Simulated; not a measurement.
# Li2SnAg, a composed functional: a self-consistent calculation at fixed positions

Program: an electronic-structure code (development build), plane waves with its own PAW datasets. The cell is strained, with displaced atoms. It was generated, and needn't be a real material.

## Input

Lengths are in Å, energies in eV and positions fractional. Keys for the starting density, mixing and convergence are left out.

```yaml
crystal:
  lattice:
    - [-0.009737, 3.288114, 3.314731]
    - [3.250621, -0.004106, 3.309099]
    - [3.255149, 3.287011, -0.008634]
  atoms:
    - { symbol: Li, position: [0.232037, 0.270844, 0.256087] }
    - { symbol: Li, position: [0.716269, 0.716472, 0.779009] }
    - { symbol: Sn, position: [0.494894, 0.498471, 0.494506] }
    - { symbol: Ag, position: [0.004717, 0.00563, 0.990416] }
kpoints:
  mp_grid: { grid: [3, 3, 3], shift: [0, 0, 0] }
magnetization:
  spin_polarized: false
scf:
  occupations: { method: fermi_dirac }
hamiltonian:
  pseudopotentials: { kind: paw }
  xc: { exchange: pbe, correlation: pbe, exx: { coeff: 0.2 } }
basis:
  ecutwfc: 420
```

## Result

The hybrid ran on the mesh above. Its free energy and density were then corrected to a 5×5×5 mesh, by adding the change that a PBE run showed between the two meshes.

- Free energy: -14030.1602 eV per cell, -3507.5400 eV per atom (its zero depends on the PAW datasets)
- Valence electrons: 39
- k-points at the start of the run: 14
- Spin: not polarised

Electrons near each atom are the smooth valence density's integral over a sphere (radii in Å: Li 1.40, Sn 1.40, Ag 1.40). The spheres may overlap, only waves up to 11 Å⁻¹ are summed, and the values aren't ionic charges.

| Atom | Electrons |
|---|---|
| Li 1 | 2.82 |
| Li 2 | 2.84 |
| Sn 3 | 12.21 |
| Ag 4 | 18.01 |

Long-wave Fourier components of the smooth valence density, as the integral over the cell of the density times exp(-iG·r), in electrons:

| h k l | d, Å | Re | Im |
|---|---|---|---|
| 1 0 0 | 3.803 | 4.65 | -0.78 |
| 0 0 1 | 3.801 | 5.15 | 0.51 |
| 0 1 0 | 3.794 | 4.11 | -0.64 |
| 1 1 1 | 3.788 | 5.53 | -0.75 |
| 1 1 0 | 3.316 | 18.6 | -1.31 |
| 1 0 1 | 3.290 | 18.3 | 0.79 |
| 0 1 1 | 3.258 | 18.2 | 1.00 |
| 0 1 -1 | 2.337 | 19.4 | -0.66 |
| 2 1 1 | 2.334 | 19.4 | 1.12 |
| 1 0 -1 | 2.329 | 19.4 | -0.07 |
| 1 2 1 | 2.319 | 19.2 | 0.53 |
| 1 -1 0 | 2.317 | 19.4 | 0.58 |
| 1 1 2 | 2.313 | 19.3 | 1.18 |
| 1 1 -1 | 1.998 | 2.28 | -1.34 |

This state isn't known to be the ground state.
